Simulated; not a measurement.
# S4SbCu3, r2SCAN +U: a self-consistent calculation at fixed positions

Program: an electronic-structure code (development build), plane waves with its own PAW datasets. The cell matches entry 8104122 of the Crystallography Open Database, at 1.038 times its volume per atom.

## Input

Lengths are in Å, energies in eV and positions fractional. Keys for the starting density, mixing and convergence are left out.

```yaml
crystal:
  lattice:
    - [-2.7291363, 2.7291363, 5.44870485]
    - [2.7291363, -2.7291363, 5.44870485]
    - [2.7291363, 2.7291363, -5.44870485]
  atoms:
    - { symbol: S, position: [0.61685, 0.61685, 0.49154] }
    - { symbol: S, position: [0.38315, 0.87469, 0.0] }
    - { symbol: S, position: [0.12531, 0.12531, 0.50846] }
    - { symbol: S, position: [0.87469, 0.38315, 0.0] }
    - { symbol: Sb, position: [0.0, 0.0, 0.0] }
    - { symbol: Cu, position: [0.25, 0.75, 0.5] }
    - { symbol: Cu, position: [0.75, 0.25, 0.5] }
    - { symbol: Cu, position: [0.5, 0.5, 0.0] }
kpoints:
  mp_grid: { grid: [4, 4, 5], shift: [0.5, 0.5, 0.0] }
magnetization:
  spin_polarized: true
scf:
  occupations: { method: fermi_dirac, width: 0.0282 }
hamiltonian:
  pseudopotentials: { kind: paw }
  xc: r2scan
  hubbard:
    projectors: all-electron-ortho-atomic
    sites: [{ species: Cu, l: d, u_eff: 2.98 }]
basis:
  ecutwfc: 500
```

## Result

- Free energy: -30017.6577 eV per cell, -3752.2072 eV per atom (its zero depends on the PAW datasets)
- Energy extrapolated to zero smearing: -30017.6577 eV per cell
- Valence electrons: 96
- k-points at the start of the run: 26
- Spin: collinear, with every site's spin moment under 0.01 μB

Electrons near each atom are the smooth valence density's integral over a sphere (radii in Å: S 1.32, Sb 1.40, Cu 1.40). The spheres may overlap, only waves up to 11 Å⁻¹ are summed, and the values aren't ionic charges.

| Atom | Electrons |
|---|---|
| S 1 | 5.41 |
| S 2 | 5.41 |
| S 3 | 5.41 |
| S 4 | 5.41 |
| Sb 5 | 13.18 |
| Cu 6 | 18.72 |
| Cu 7 | 18.72 |
| Cu 8 | 18.64 |

Long-wave Fourier components of the smooth valence density, as its integral over the cell times exp(-iG·r), in electrons:

| h k l | d, Å | Re | Im |
|---|---|---|---|
| 1 1 -1 | 5.449 | -6.03 | 0.00 |
| 0 1 0 | 4.880 | -5.63 | 0.00 |
| 0 1 -1 | 4.880 | -5.63 | 0.00 |
| 1 0 0 | 4.880 | -5.63 | 0.00 |
| 1 0 -1 | 4.880 | -5.63 | 0.00 |
| 0 0 1 | 3.860 | -5.75 | 0.00 |
| 1 -1 0 | 3.860 | -5.75 | 0.00 |
| 0 2 -1 | 3.150 | 53.8 | 11.3 |
| 1 1 0 | 3.150 | 53.8 | -11.3 |
| 1 1 -2 | 3.150 | 53.8 | -11.3 |
| 2 0 -1 | 3.150 | 53.8 | 11.3 |
| 2 1 -2 | 3.024 | -5.77 | 0.00 |
| 1 2 -2 | 3.024 | -5.77 | 0.00 |
| 1 2 -1 | 3.024 | -5.77 | 0.00 |

This state isn't known to be the ground state.
